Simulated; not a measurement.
# O7Li2Ta2LaS, PBE: a self-consistent calculation at fixed positions

Program: an electronic-structure code (development build), plane waves with its own PAW datasets. The cell is a crystal's, with a point defect. It was generated, and needn't be a real material.

## Input

Lengths are in Å, energies in eV and positions fractional. Keys for the starting density, mixing and convergence are left out.

```yaml
crystal:
  lattice:
    - [0.044594, 4.003142, -0.021714]
    - [4.071503, 0.044594, 0.003507]
    - [2.049522, 2.076672, -10.279118]
  atoms:
    - { symbol: O, position: [0.314798, 0.278062, 0.435049] }
    - { symbol: O, position: [0.71884, 0.72478, 0.574134] }
    - { symbol: O, position: [0.502095, 0.494506, 0.007382] }
    - { symbol: Li, position: [0.738869, 0.240242, 0.492741] }
    - { symbol: Li, position: [0.231604, 0.739879, 0.501776] }
    - { symbol: O, position: [0.611755, 0.109521, 0.809616] }
    - { symbol: O, position: [0.08498, 0.621493, 0.799431] }
    - { symbol: O, position: [0.38382, 0.886353, 0.209983] }
    - { symbol: O, position: [0.892424, 0.417928, 0.193385] }
    - { symbol: Ta, position: [0.393926, 0.400036, 0.222996] }
    - { symbol: Ta, position: [0.641487, 0.661879, 0.756626] }
    - { symbol: La, position: [0.988506, 0.969366, 0.00764] }
    - { symbol: S, position: [0.74307, 0.842712, 0.345053] }
kpoints:
  mp_grid: { grid: [5, 5, 2], shift: [0.0, 0.0, 0.0] }
magnetization:
  spin_polarized: false
scf:
  occupations: { method: fermi_dirac }
hamiltonian:
  pseudopotentials: { kind: paw }
  xc: pbe
total_charge: 2
basis:
  ecutwfc: 420
```

## Result

- Free energy: -31427.7678 eV per cell, -2417.5206 eV per atom (its zero depends on the PAW datasets)
- Energy extrapolated to zero smearing: -31427.6820 eV per cell
- Valence electrons: 89
- k-points at the start of the run: 26
- Spin: not polarised

Electrons near each atom are the smooth valence density's integral over a sphere (radii in Å: O 0.95, Li 1.40, Ta 1.40, La 1.40, S 1.32). The spheres may overlap, only waves up to 11 Å⁻¹ are summed, and the values aren't ionic charges.

| Atom | Electrons |
|---|---|
| O 1 | 5.50 |
| O 2 | 5.66 |
| O 3 | 5.54 |
| Li 4 | 3.13 |
| Li 5 | 3.04 |
| O 6 | 5.63 |
| O 7 | 5.69 |
| O 8 | 5.68 |
| O 9 | 5.72 |
| Ta 10 | 11.29 |
| Ta 11 | 11.37 |
| La 12 | 7.90 |
| S 13 | 4.95 |

Long-wave Fourier components of the smooth valence density, as its integral over the cell times exp(-iG·r), in electrons:

| h k l | d, Å | Re | Im |
|---|---|---|---|
| 0 0 1 | 10.270 | 6.28 | -4.99 |
| 0 0 2 | 5.135 | -13.2 | 1.05 |
| 0 1 0 | 3.994 | -10.6 | 7.20 |
| 0 1 1 | 3.992 | -13.8 | -0.05 |
| 1 0 1 | 3.936 | -10.8 | 0.63 |
| 1 0 0 | 3.921 | -13.4 | 6.17 |
| 0 1 -1 | 3.502 | 11.1 | -2.43 |
| 0 1 2 | 3.496 | 11.3 | 0.67 |
| 1 0 2 | 3.471 | 9.58 | -2.25 |
| 1 0 -1 | 3.439 | 13.9 | -3.35 |
| 0 0 3 | 3.423 | -14.0 | -2.23 |
| 0 1 -2 | 2.894 | 2.24 | -7.64 |
| 0 1 3 | 2.889 | 4.00 | 3.97 |
| 1 1 1 | 2.886 | 9.46 | -2.62 |

This state isn't known to be the ground state.
